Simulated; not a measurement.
# Ni2Ge2Nb2, r2SCAN: a self-consistent calculation at fixed positions

Program: an electronic-structure code (development build), plane waves with its own PAW datasets. The cell is a known structure type with other elements put in, then strained and with its atoms displaced. It was generated, and needn't be a real material.

## Input

Lengths are in Å, energies in eV and positions fractional. Keys for the starting density, mixing and convergence are left out.

```yaml
crystal:
  lattice:
    - [3.575518, 0.018658, -0.085475]
    - [1.749365, -7.231956, -0.081748]
    - [0.081474, -0.01807, -3.435156]
  atoms:
    - { symbol: Ni, position: [0.257633, 0.427567, 0.747855] }
    - { symbol: Ni, position: [0.748545, 0.595063, 0.213529] }
    - { symbol: Ge, position: [0.452091, 0.092705, 0.696369] }
    - { symbol: Ge, position: [0.589958, 0.945646, 0.276129] }
    - { symbol: Nb, position: [0.093058, 0.807087, 0.837321] }
    - { symbol: Nb, position: [0.880057, 0.211873, 0.22801] }
kpoints:
  mp_grid: { grid: [5, 3, 5], shift: [0.0, 0.0, 0.0] }
magnetization:
  spin_polarized: false
scf:
  occupations: { method: gaussian, width: 0.0121 }
  lower_state_search: "off"
hamiltonian:
  pseudopotentials: { kind: paw }
  xc: r2scan
basis:
  ecutwfc: 500
```

## Result

- Free energy: -29418.0066 eV per cell, -4903.0011 eV per atom (its zero depends on the PAW datasets)
- Energy extrapolated to zero smearing: -29418.0064 eV per cell
- Valence electrons: 90
- k-points at the start of the run: 38
- Spin: not polarised

Electrons near each atom are the smooth valence density's integral over a sphere (radii in Å: Ni 1.38, Ge 1.40, Nb 1.40). The spheres may overlap, only waves up to 11 Å⁻¹ are summed, and the values aren't ionic charges.

| Atom | Electrons |
|---|---|
| Ni 1 | 17.51 |
| Ni 2 | 17.55 |
| Ge 3 | 14.61 |
| Ge 4 | 14.73 |
| Nb 5 | 11.44 |
| Nb 6 | 11.51 |

Long-wave Fourier components of the smooth valence density, as the integral over the cell of the density times exp(-iG·r), in electrons:

| h k l | d, Å | Re | Im |
|---|---|---|---|
| 0 1 0 | 7.241 | 0.26 | -1.09 |
| 0 2 0 | 3.620 | 13.7 | -3.57 |
| 1 0 0 | 3.477 | -7.35 | 3.61 |
| 1 1 0 | 3.460 | -21.2 | 6.87 |
| 0 0 1 | 3.432 | 3.12 | -1.17 |
| 0 1 1 | 3.115 | 4.58 | 3.38 |
| 0 1 -1 | 3.088 | -15.0 | 7.92 |
| 1 -1 0 | 2.887 | -2.38 | 0.22 |
| 1 2 0 | 2.857 | 3.19 | 2.54 |
| 0 2 1 | 2.505 | -17.6 | 1.56 |
| 1 1 1 | 2.498 | -21.5 | -0.87 |
| 1 0 1 | 2.498 | 44.2 | 0.89 |
| 0 2 -1 | 2.477 | 9.40 | -0.47 |
| 0 3 0 | 2.414 | -4.69 | 0.24 |

This state isn't known to be the ground state. Spin polarisation was switched off, and a magnetic state may lie much lower.
